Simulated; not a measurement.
# Si2Ir2Ho, PBE: a self-consistent calculation at fixed positions

Program: an electronic-structure code (development build), plane waves with its own PAW datasets. The cell is strained, with displaced atoms. It was generated, and needn't be a real material.

## Input

Lengths are in Å, energies in eV and positions fractional. Keys for the starting density, mixing and convergence are left out.

```yaml
crystal:
  lattice:
    - [-0.003605, 4.003355, 0.016295]
    - [4.040503, -0.003605, 0.013235]
    - [2.002557, 1.980308, -4.828088]
  atoms:
    - { symbol: Si, position: [0.345331, 0.378359, 0.241335] }
    - { symbol: Si, position: [0.643489, 0.623296, 0.706408] }
    - { symbol: Ir, position: [0.765688, 0.268699, 0.497821] }
    - { symbol: Ir, position: [0.262331, 0.728449, 0.515655] }
    - { symbol: Ho, position: [0.968524, 0.01575, 0.011574] }
kpoints:
  mp_grid: { grid: [5, 5, 4], shift: [0.0, 0.5, 0.0] }
magnetization:
  spin_polarized: false
scf:
  occupations: { method: fermi_dirac }
  lower_state_search: "off"
hamiltonian:
  pseudopotentials: { kind: paw }
  xc: pbe
basis:
  ecutwfc: 420
```

## Result

- Free energy: -36462.6074 eV per cell, -7292.5215 eV per atom (its zero depends on the PAW datasets)
- Energy extrapolated to zero smearing: -36462.2671 eV per cell
- Valence electrons: 63
- k-points at the start of the run: 51
- Spin: not polarised

Electrons near each atom are the smooth valence density's integral over a sphere (radii in Å: Si 1.40, Ir 1.40, Ho 1.40). The spheres may overlap, only waves up to 11 Å⁻¹ are summed, and the values aren't ionic charges.

| Atom | Electrons |
|---|---|
| Si 1 | 4.17 |
| Si 2 | 4.98 |
| Ir 3 | 16.61 |
| Ir 4 | 16.57 |
| Ho 5 | 19.04 |

Long-wave Fourier components of the smooth valence density, as its integral over the cell times exp(-iG·r), in electrons:

| h k l | d, Å | Re | Im |
|---|---|---|---|
| 0 0 1 | 4.843 | -10.6 | -0.17 |
| 0 1 0 | 3.738 | 9.80 | -1.56 |
| 0 1 1 | 3.720 | 14.8 | -3.08 |
| 1 0 0 | 3.710 | 13.3 | 2.96 |
| 1 0 1 | 3.689 | 13.8 | 1.27 |
| 1 -1 0 | 2.846 | -4.39 | 5.76 |
| 1 1 1 | 2.841 | -3.83 | 3.09 |
| 0 1 -1 | 2.530 | 15.9 | -0.30 |
| 1 0 -1 | 2.523 | 11.4 | 3.12 |
| 0 1 2 | 2.514 | 12.2 | -2.53 |
| 1 0 2 | 2.503 | 11.0 | 1.24 |
| 1 1 0 | 2.462 | 27.0 | -0.18 |
| 1 -1 -1 | 2.455 | 26.2 | 3.33 |
| 1 -1 1 | 2.453 | 26.7 | 0.41 |

This state isn't known to be the ground state.
